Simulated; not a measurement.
# O6Ti2Fe2, a composed functional: a self-consistent calculation at fixed positions

Program: an electronic-structure code (development build), plane waves with its own PAW datasets. The cell is a known structure type with other elements put in, then strained and with its atoms displaced. It was generated, and needn't be a real material.

## Input

Lengths are in Å, energies in eV and positions fractional. Keys for the starting density, mixing and convergence are left out.

```yaml
crystal:
  lattice:
    - [2.276195, -4.398915, -0.005527]
    - [0.021856, 2.804797, -4.095197]
    - [3.072037, 4.415494, -0.011752]
  atoms:
    - { symbol: O, position: [0.545902, 0.775302, 0.680247] }
    - { symbol: O, position: [0.221217, 0.094776, 0.666231] }
    - { symbol: O, position: [0.91, 0.469647, 0.660256] }
    - { symbol: O, position: [0.472636, 0.21314, 0.334686] }
    - { symbol: O, position: [0.78704, 0.936542, 0.323271] }
    - { symbol: O, position: [0.070346, 0.53301, 0.337098] }
    - { symbol: Ti, position: [0.141091, 0.859115, 0.435106] }
    - { symbol: Ti, position: [0.85276, 0.142464, 0.566924] }
    - { symbol: Fe, position: [0.346173, 0.648216, 0.060057] }
    - { symbol: Fe, position: [0.642879, 0.354105, 0.934297] }
kpoints:
  mp_grid: { grid: [3, 3, 2], shift: [0, 0, 0] }
magnetization:
  spin_polarized: false
scf:
  occupations: { method: methfessel_paxton, width: 0.0807 }
hamiltonian:
  pseudopotentials: { kind: paw }
  xc: { preset: r2scan0, exx: 0.059 }
total_charge: -1
basis:
  ecutwfc: 500
```

## Result

The hybrid ran on the mesh above. Its free energy and density were then corrected to a 5×5×4 mesh, by adding the change that an r2SCAN run showed between the two meshes.

- Free energy: -17374.7785 eV per cell, -1737.4779 eV per atom (its zero depends on the PAW datasets)
- Valence electrons: 93
- k-points at the start of the run: 10
- Spin: not polarised

Electrons near each atom are the smooth valence density's integral over a sphere (radii in Å: O 0.95, Ti 1.40, Fe 1.40). The spheres may overlap, only waves up to 11 Å⁻¹ are summed, and the values aren't ionic charges.

| Atom | Electrons |
|---|---|
| O 1 | 5.93 |
| O 2 | 5.95 |
| O 3 | 5.94 |
| O 4 | 5.95 |
| O 5 | 5.96 |
| O 6 | 5.95 |
| Ti 7 | 13.82 |
| Ti 8 | 14.17 |
| Fe 9 | 15.40 |
| Fe 10 | 15.59 |

Long-wave Fourier components of the smooth valence density, as its integral over the cell times exp(-iG·r), in electrons:

| h k l | d, Å | Re | Im |
|---|---|---|---|
| 0 0 1 | 4.528 | -7.70 | 0.58 |
| 1 -1 -1 | 4.104 | -4.65 | -0.75 |
| 0 1 0 | 4.094 | -3.91 | -0.67 |
| 1 0 0 | 4.089 | -3.73 | 0.77 |
| 0 1 1 | 3.644 | -13.3 | 0.09 |
| 1 0 -1 | 3.634 | -13.7 | 0.25 |
| 1 -1 0 | 3.613 | -13.4 | -0.61 |
| 1 -1 -2 | 2.675 | -29.3 | -0.19 |
| 1 0 1 | 2.659 | -28.7 | -1.80 |
| 0 1 -1 | 2.658 | -27.7 | 1.86 |
| 1 1 0 | 2.482 | 21.0 | 0.77 |
| 1 -2 -1 | 2.482 | 20.7 | 0.21 |
| 2 -1 -1 | 2.476 | 21.6 | 2.13 |
| 0 1 2 | 2.303 | 1.57 | 0.04 |

This state isn't known to be the ground state.
